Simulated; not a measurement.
# Cd2Se4O10, PBE: a self-consistent calculation at fixed positions

Program: an electronic-structure code (development build), plane waves with its own PAW datasets. The cell matches entry 2010004 of the Crystallography Open Database, at 0.975 times its volume per atom.

## Input

Lengths are in Å, energies in eV and positions fractional. Keys for the starting density, mixing and convergence are left out.

```yaml
crystal:
  lattice:
    - [3.978131, 5.611723, 0.0]
    - [3.978131, -5.611723, 0.0]
    - [2.928478, 0.0, -5.201456]
  atoms:
    - { symbol: Cd, position: [0.58867, 0.41133, 0.75] }
    - { symbol: Cd, position: [0.41133, 0.58867, 0.25] }
    - { symbol: Se, position: [0.28494, 0.00388, 0.38141] }
    - { symbol: Se, position: [0.99612, 0.71506, 0.11859] }
    - { symbol: Se, position: [0.71506, 0.99612, 0.61859] }
    - { symbol: Se, position: [0.00388, 0.28494, 0.88141] }
    - { symbol: O, position: [0.4752, 0.9204, 0.2771] }
    - { symbol: O, position: [0.0796, 0.5248, 0.2229] }
    - { symbol: O, position: [0.5248, 0.0796, 0.7229] }
    - { symbol: O, position: [0.9204, 0.4752, 0.7771] }
    - { symbol: O, position: [0.4043, 0.2749, 0.1825] }
    - { symbol: O, position: [0.7251, 0.5957, 0.3175] }
    - { symbol: O, position: [0.5957, 0.7251, 0.8175] }
    - { symbol: O, position: [0.2749, 0.4043, 0.6825] }
    - { symbol: O, position: [0.0865, 0.9135, 0.25] }
    - { symbol: O, position: [0.9135, 0.0865, 0.75] }
kpoints:
  mp_grid: { grid: [3, 3, 4], shift: [0.5, 0.5, 0.5] }
magnetization:
  spin_polarized: false
scf:
  occupations: { method: fermi_dirac }
  lower_state_search: "off"
hamiltonian:
  pseudopotentials: { kind: paw }
  xc: pbe
basis:
  ecutwfc: 420
```

## Result

- Free energy: -44048.2463 eV per cell, -2753.0154 eV per atom (its zero depends on the PAW datasets)
- Energy extrapolated to zero smearing: -44048.2463 eV per cell
- Valence electrons: 164
- k-points at the start of the run: 12
- Spin: not polarised

Electrons near each atom are the smooth valence density's integral over a sphere (radii in Å: Cd 1.40, Se 1.40, O 0.95). The spheres may overlap, only waves up to 11 Å⁻¹ are summed, and the values aren't ionic charges.

| Atom | Electrons |
|---|---|
| Cd 1 | 18.70 |
| Cd 2 | 18.70 |
| Se 3 | 16.94 |
| Se 4 | 16.94 |
| Se 5 | 16.94 |
| Se 6 | 16.94 |
| O 7 | 5.81 |
| O 8 | 5.81 |
| O 9 | 5.81 |
| O 10 | 5.81 |
| O 11 | 5.82 |
| O 12 | 5.82 |
| O 13 | 5.82 |
| O 14 | 5.82 |
| O 15 | 5.82 |
| O 16 | 5.82 |

Long-wave Fourier components of the smooth valence density, as the integral over the cell of the density times exp(-iG·r), in electrons:

| h k l | d, Å | Re | Im |
|---|---|---|---|
| 0 1 0 | 5.898 | -10.8 | 0.00 |
| 1 0 0 | 5.898 | -10.8 | 0.00 |
| 1 -1 0 | 5.612 | 4.17 | 0.00 |
| 0 1 1 | 5.097 | 19.0 | 0.00 |
| 1 0 1 | 5.097 | -19.0 | 0.00 |
| 1 -1 1 | 3.815 | -19.8 | 0.00 |
| 1 -1 -1 | 3.815 | 19.8 | 0.00 |
| 1 1 0 | 3.466 | 4.25 | 0.00 |
| 1 -2 0 | 3.292 | -22.4 | 0.00 |
| 2 -1 0 | 3.292 | -22.4 | 0.00 |
| 0 1 -1 | 3.281 | -56.8 | 0.00 |
| 1 0 -1 | 3.281 | 56.8 | 0.00 |
| 0 2 1 | 3.202 | -59.8 | 0.00 |
| 2 0 1 | 3.202 | 59.8 | 0.00 |

This state isn't known to be the ground state.
